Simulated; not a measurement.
# Cu2CaS2, r2SCAN +U: a self-consistent calculation at fixed positions

Program: an electronic-structure code (development build), plane waves with its own PAW datasets. The cell is strained, with displaced atoms. It was generated, and needn't be a real material.

## Input

Lengths are in Å, energies in eV and positions fractional. Keys for the starting density, mixing and convergence are left out.

```yaml
crystal:
  lattice:
    - [2.04234, 3.418813, -0.042891]
    - [-1.895619, 3.334103, -0.015575]
    - [-0.045224, -0.055885, 6.568481]
  atoms:
    - { symbol: Cu, position: [0.386101, 0.334167, 0.368602] }
    - { symbol: Cu, position: [0.65617, 0.66789, 0.632533] }
    - { symbol: Ca, position: [0.007518, 0.953448, 0.977579] }
    - { symbol: S, position: [0.322159, 0.346397, 0.726756] }
    - { symbol: S, position: [0.674368, 0.651781, 0.266032] }
kpoints:
  mp_grid: { grid: [5, 5, 3], shift: [0.0, 0.0, 0.0] }
magnetization:
  spin_polarized: true
scf:
  occupations: { method: fermi_dirac, width: 0.136 }
hamiltonian:
  pseudopotentials: { kind: paw }
  xc: r2scan
  hubbard:
    projectors: all-electron-ortho-atomic
    sites: [{ species: Cu, l: d, u_eff: 2.95 }]
basis:
  ecutwfc: 500
```

## Result

- Free energy: -16900.5771 eV per cell, -3380.1154 eV per atom (its zero depends on the PAW datasets)
- Energy extrapolated to zero smearing: -16900.5770 eV per cell
- Valence electrons: 60
- k-points at the start of the run: 38
- Spin: collinear, with every site's spin moment under 0.01 μB

Electrons near each atom are the smooth valence density's integral over a sphere (radii in Å: Cu 1.40, Ca 1.40, S 1.32). The spheres may overlap, only waves up to 11 Å⁻¹ are summed, and the values aren't ionic charges.

| Atom | Electrons |
|---|---|
| Cu 1 | 18.81 |
| Cu 2 | 18.76 |
| Ca 3 | 8.48 |
| S 4 | 5.58 |
| S 5 | 5.55 |

Long-wave Fourier components of the smooth valence density, as its integral over the cell times exp(-iG·r), in electrons:

| h k l | d, Å | Re | Im |
|---|---|---|---|
| 0 0 1 | 6.567 | -16.9 | 1.21 |
| 1 0 0 | 3.465 | -17.0 | 2.38 |
| 1 1 0 | 3.374 | -6.76 | 2.81 |
| 0 1 0 | 3.337 | -13.0 | 1.86 |
| 0 0 2 | 3.284 | -2.89 | 1.45 |
| 1 0 -1 | 3.090 | 30.3 | -4.85 |
| 1 0 1 | 3.039 | 7.61 | 1.12 |
| 1 1 -1 | 3.022 | -3.46 | 2.49 |
| 1 1 1 | 2.981 | 27.2 | -1.87 |
| 0 1 1 | 2.979 | 0.80 | 2.55 |
| 0 1 -1 | 2.972 | 30.0 | 0.84 |
| 1 0 -2 | 2.408 | -11.5 | 0.72 |
| 1 1 -2 | 2.373 | 30.2 | -3.54 |
| 1 0 2 | 2.360 | 25.6 | -1.81 |

This state isn't known to be the ground state.
